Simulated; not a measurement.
# NiI2, r2SCAN: a self-consistent calculation at fixed positions

Program: an electronic-structure code (development build), plane waves with its own PAW datasets. The cell is a known structure type with other elements put in, at an estimated volume. It was generated, and needn't be a real material.

## Input

Lengths are in Å, energies in eV and positions fractional. Keys for the starting density, mixing and convergence are left out.

```yaml
crystal:
  lattice:
    - [2.009783, 3.481045, 0.0]
    - [-2.009783, 3.481045, 0.0]
    - [0.0, 0.0, 6.750028]
  atoms:
    - { symbol: Ni, position: [0.0, 0.0, 0.0] }
    - { symbol: I, position: [0.33333, 0.33334, 0.25] }
    - { symbol: I, position: [0.66667, 0.66666, 0.75] }
kpoints:
  mp_grid: { grid: [5, 5, 3], shift: [0.0, 0.0, 0.5] }
magnetization:
  spin_polarized: false
scf:
  occupations: { method: gaussian, width: 0.1448 }
  lower_state_search: "off"
hamiltonian:
  pseudopotentials: { kind: paw }
  xc: r2scan
basis:
  ecutwfc: 500
```

## Result

- Free energy: -20901.1705 eV per cell, -6967.0568 eV per atom (its zero depends on the PAW datasets)
- Energy extrapolated to zero smearing: -20901.1379 eV per cell
- Valence electrons: 52
- k-points at the start of the run: 12
- Spin: not polarised

Electrons near each atom are the smooth valence density's integral over a sphere (radii in Å: Ni 1.38, I 1.40). The spheres may overlap, only waves up to 11 Å⁻¹ are summed, and the values aren't ionic charges.

| Atom | Electrons |
|---|---|
| Ni 1 | 17.05 |
| I 2 | 15.00 |
| I 3 | 15.00 |

Long-wave Fourier components of the smooth valence density, as the integral over the cell of the density times exp(-iG·r), in electrons:

| h k l | d, Å | Re | Im |
|---|---|---|---|
| 0 0 1 | 6.750 | 16.8 | 0.00 |
| 0 1 0 | 3.481 | 3.10 | 0.00 |
| 1 0 0 | 3.481 | 3.10 | 0.00 |
| 1 1 0 | 3.481 | 3.10 | 0.00 |
| 0 0 2 | 3.375 | -7.87 | 0.00 |
| 0 1 1 | 3.094 | -4.19 | 0.00 |
| 0 1 -1 | 3.094 | 31.6 | 0.00 |
| 1 0 1 | 3.094 | -4.19 | 0.00 |
| 1 0 -1 | 3.094 | 31.6 | 0.00 |
| 1 1 1 | 3.094 | 31.6 | 0.00 |
| 1 1 -1 | 3.094 | -4.19 | 0.00 |
| 0 1 2 | 2.423 | 20.2 | 0.00 |
| 0 1 -2 | 2.423 | 20.2 | 0.00 |
| 1 0 2 | 2.423 | 20.2 | 0.00 |

This state isn't known to be the ground state. Spin polarisation was switched off, and a magnetic state may lie much lower.
